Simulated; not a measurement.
# Ho4Os4Al2C2, a composed functional: a self-consistent calculation at fixed positions

Program: an electronic-structure code (development build), plane waves with its own PAW datasets. The cell is a slab in vacuum. It was generated, and needn't be a real material.

## Input

Lengths are in Å, energies in eV and positions fractional. Keys for the starting density, mixing and convergence are left out.

```yaml
crystal:
  lattice:
    - [5.528937, 0.0, 0.0]
    - [1.261029, -3.819624, 0.0]
    - [0.0, 0.0, 19.195732]
  atoms:
    - { symbol: Ho, position: [0.615914, 0.502591, 0.156339] }
    - { symbol: Ho, position: [0.286518, 0.193198, 0.419646] }
    - { symbol: Ho, position: [0.11392, 0.190368, 0.050499] }
    - { symbol: Ho, position: [0.785223, 0.919452, 0.322063] }
    - { symbol: Os, position: [0.054551, 0.78252, 0.180368] }
    - { symbol: Os, position: [0.745264, 0.420722, 0.448803] }
    - { symbol: Os, position: [0.689878, 0.967718, 0.029029] }
    - { symbol: Os, position: [0.339801, 0.650041, 0.297458] }
    - { symbol: Al, position: [0.226573, 0.22438, 0.238724] }
    - { symbol: Al, position: [0.900963, 0.883282, 0.506999] }
    - { symbol: C, position: [0.87309, 0.883887, 0.108555] }
    - { symbol: C, position: [0.534115, 0.582887, 0.371614] }
kpoints:
  mp_grid: { grid: [4, 5, 1], shift: [0.5, 0.0, 0.0] }
magnetization:
  spin_polarized: false
scf:
  occupations: { method: fermi_dirac }
  lower_state_search: "off"
hamiltonian:
  pseudopotentials: { kind: paw }
  xc: { exchange: b88, correlation: lyp }
basis:
  ecutwfc: 420
```

## Result

- Free energy: -92578.8001 eV per cell, -7714.9000 eV per atom (its zero depends on the PAW datasets)
- Energy extrapolated to zero smearing: -92577.4494 eV per cell
- Valence electrons: 162
- k-points at the start of the run: 10
- Spin: not polarised

Electrons near each atom are the smooth valence density's integral over a sphere (radii in Å: Ho 1.40, Os 1.40, Al 1.40, C 1.06). The spheres may overlap, only waves up to 11 Å⁻¹ are summed, and the values aren't ionic charges.

| Atom | Electrons |
|---|---|
| Ho 1 | 19.02 |
| Ho 2 | 19.03 |
| Ho 3 | 19.04 |
| Ho 4 | 19.05 |
| Os 5 | 15.68 |
| Os 6 | 15.23 |
| Os 7 | 15.08 |
| Os 8 | 15.62 |
| Al 9 | 2.82 |
| Al 10 | 2.19 |
| C 11 | 4.72 |
| C 12 | 4.43 |

Long-wave Fourier components of the smooth valence density, as its integral over the cell times exp(-iG·r), in electrons:

| h k l | d, Å | Re | Im |
|---|---|---|---|
| 0 0 1 | 19.196 | 4.21 | -97.6 |
| 0 0 2 | 9.598 | 11.3 | 2.34 |
| 0 0 3 | 6.399 | 9.54 | -43.2 |
| 1 0 0 | 5.250 | 0.90 | 12.6 |
| 1 0 1 | 5.064 | 18.0 | 6.66 |
| 1 0 -1 | 5.064 | 7.41 | 1.81 |
| 0 0 4 | 4.799 | -6.36 | -2.54 |
| 1 0 2 | 4.606 | 11.3 | -9.96 |
| 1 0 -2 | 4.606 | 0.28 | 16.1 |
| 1 0 3 | 4.059 | -0.26 | -4.06 |
| 1 0 -3 | 4.059 | -1.25 | -1.23 |
| 0 0 5 | 3.839 | 7.13 | -12.0 |
| 0 1 0 | 3.820 | 6.43 | -1.47 |
| 0 1 1 | 3.746 | 25.1 | 6.74 |

This state isn't known to be the ground state.
